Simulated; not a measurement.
# Cd4P6Cl2, a composed functional: a self-consistent calculation at fixed positions

Program: an electronic-structure code (development build), plane waves with its own PAW datasets. The cell is a known structure type with other elements put in, at an estimated volume, with no exact symmetry. It was generated, and needn't be a real material.

## Input

Lengths are in Å, energies in eV and positions fractional. Keys for the starting density, mixing and convergence are left out.

```yaml
crystal:
  lattice:
    - [4.04374713, 4.54668005, -0.00550983]
    - [4.02690106, -4.53173642, 0.04282028]
    - [1.39879366, 0.04257119, -7.46944634]
  atoms:
    - { symbol: Cd, position: [0.147127, 0.839211, 0.014106] }
    - { symbol: Cd, position: [0.857055, 0.211153, 0.485939] }
    - { symbol: Cd, position: [0.645659, 0.37468, 0.897897] }
    - { symbol: Cd, position: [0.357354, 0.617144, 0.408433] }
    - { symbol: P, position: [0.172017, 0.103575, 0.694146] }
    - { symbol: P, position: [0.065628, 0.176883, 0.196518] }
    - { symbol: P, position: [0.018433, 0.464595, 0.950685] }
    - { symbol: P, position: [0.44659, 0.001215, 0.437515] }
    - { symbol: P, position: [0.40752, 0.303575, 0.210839] }
    - { symbol: P, position: [0.308719, 0.366727, 0.739492] }
    - { symbol: Cl, position: [0.60588, 0.884956, 0.998318] }
    - { symbol: Cl, position: [0.917102, 0.589283, 0.506242] }
kpoints:
  mp_grid: { grid: [3, 3, 3], shift: [0.0, 0.5, 0.5] }
magnetization:
  spin_polarized: false
scf:
  occupations: { method: gaussian, width: 0.0481 }
  lower_state_search: "off"
hamiltonian:
  pseudopotentials: { kind: paw }
  xc:
    exchange: { pbe: { weight: 1.0, kappa: 1.24, mu: 0.2757 } }
    correlation: { pbe: { weight: 1.0, beta: 0.0493 } }
basis:
  ecutwfc: 420
```

## Result

- Free energy: -40078.7100 eV per cell, -3339.8925 eV per atom (its zero depends on the PAW datasets)
- Energy extrapolated to zero smearing: -40078.7100 eV per cell
- Valence electrons: 124
- k-points at the start of the run: 14
- Spin: not polarised

Electrons near each atom are the smooth valence density's integral over a sphere (radii in Å: Cd 1.40, P 1.39, Cl 1.28). The spheres may overlap, only waves up to 11 Å⁻¹ are summed, and the values aren't ionic charges.

| Atom | Electrons |
|---|---|
| Cd 1 | 18.73 |
| Cd 2 | 18.88 |
| Cd 3 | 18.85 |
| Cd 4 | 18.82 |
| P 5 | 5.04 |
| P 6 | 4.66 |
| P 7 | 4.57 |
| P 8 | 4.41 |
| P 9 | 4.66 |
| P 10 | 5.17 |
| Cl 11 | 6.20 |
| Cl 12 | 6.32 |

Long-wave Fourier components of the smooth valence density, as its integral over the cell times exp(-iG·r), in electrons:

| h k l | d, Å | Re | Im |
|---|---|---|---|
| 0 0 1 | 7.476 | 0.13 | -2.14 |
| 1 0 0 | 5.981 | 1.21 | -5.84 |
| 0 1 0 | 5.971 | -11.4 | -8.90 |
| 1 0 1 | 5.033 | -15.6 | -2.82 |
| 0 1 1 | 4.987 | 19.5 | 6.66 |
| 1 -1 0 | 4.539 | -17.5 | -1.69 |
| 0 1 -1 | 4.399 | -3.69 | 14.0 |
| 1 0 -1 | 4.377 | 9.57 | -3.16 |
| 1 1 0 | 3.970 | 43.6 | -6.21 |
| 1 -1 1 | 3.898 | 21.6 | -39.6 |
| 1 -1 -1 | 3.861 | -12.5 | -42.5 |
| 1 1 1 | 3.800 | 2.63 | 1.69 |
| 0 0 2 | 3.738 | 44.6 | 26.7 |
| 1 0 2 | 3.394 | 5.24 | -10.5 |

This state isn't known to be the ground state.
